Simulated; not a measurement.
# F2Mo6, r2SCAN: a self-consistent calculation at fixed positions

Program: an electronic-structure code (development build), plane waves with its own PAW datasets. The cell is a known structure type with other elements put in, at an estimated volume. It was generated, and needn't be a real material.

## Input

Lengths are in Å, energies in eV and positions fractional. Keys for the starting density, mixing and convergence are left out.

```yaml
crystal:
  lattice:
    - [4.838201, 0.0, 0.0]
    - [0.0, 4.838201, 0.0]
    - [0.0, 0.0, 4.838201]
  atoms:
    - { symbol: F, position: [0.0, 0.0, 0.0] }
    - { symbol: F, position: [0.5, 0.5, 0.5] }
    - { symbol: Mo, position: [0.25, 0.0, 0.5] }
    - { symbol: Mo, position: [0.5, 0.75, 0.0] }
    - { symbol: Mo, position: [0.75, 0.0, 0.5] }
    - { symbol: Mo, position: [0.5, 0.25, 0.0] }
    - { symbol: Mo, position: [0.0, 0.5, 0.75] }
    - { symbol: Mo, position: [0.0, 0.5, 0.25] }
kpoints:
  mp_grid: { grid: [4, 4, 4], shift: [0.0, 0.0, 0.0] }
magnetization:
  spin_polarized: false
scf:
  occupations: { method: cold, width: 0.0318 }
  lower_state_search: "off"
hamiltonian:
  pseudopotentials: { kind: paw }
  xc: r2scan
basis:
  ecutwfc: 500
```

## Result

- Free energy: -31415.1999 eV per cell, -3926.9000 eV per atom (its zero depends on the PAW datasets)
- Energy extrapolated to zero smearing: -31415.1992 eV per cell
- Valence electrons: 98
- k-points at the start of the run: 10
- Spin: not polarised

Electrons near each atom are the smooth valence density's integral over a sphere (radii in Å: F 0.96, Mo 1.40). The spheres may overlap, only waves up to 11 Å⁻¹ are summed, and the values aren't ionic charges.

| Atom | Electrons |
|---|---|
| F 1 | 6.66 |
| F 2 | 6.66 |
| Mo 3 | 12.89 |
| Mo 4 | 12.89 |
| Mo 5 | 12.89 |
| Mo 6 | 12.89 |
| Mo 7 | 12.89 |
| Mo 8 | 12.89 |

Long-wave Fourier components of the smooth valence density, as its integral over the cell times exp(-iG·r), in electrons:

| h k l | d, Å | Re | Im |
|---|---|---|---|
| 0 1 1 | 3.421 | -6.10 | 0.00 |
| 0 1 -1 | 3.421 | -6.10 | 0.00 |
| 1 0 1 | 3.421 | -6.10 | 0.00 |
| 1 0 -1 | 3.421 | -6.10 | 0.00 |
| 1 1 0 | 3.421 | -6.10 | 0.00 |
| 1 -1 0 | 3.421 | -6.10 | 0.00 |
| 0 0 2 | 2.419 | 21.5 | 0.00 |
| 0 2 0 | 2.419 | 21.5 | 0.00 |
| 2 0 0 | 2.419 | 21.5 | 0.00 |
| 0 1 2 | 2.164 | 19.8 | 0.00 |
| 0 1 -2 | 2.164 | 19.8 | 0.00 |
| 0 2 1 | 2.164 | -19.8 | 0.00 |
| 0 2 -1 | 2.164 | -19.8 | 0.00 |
| 1 0 2 | 2.164 | -19.8 | 0.00 |

This state isn't known to be the ground state.
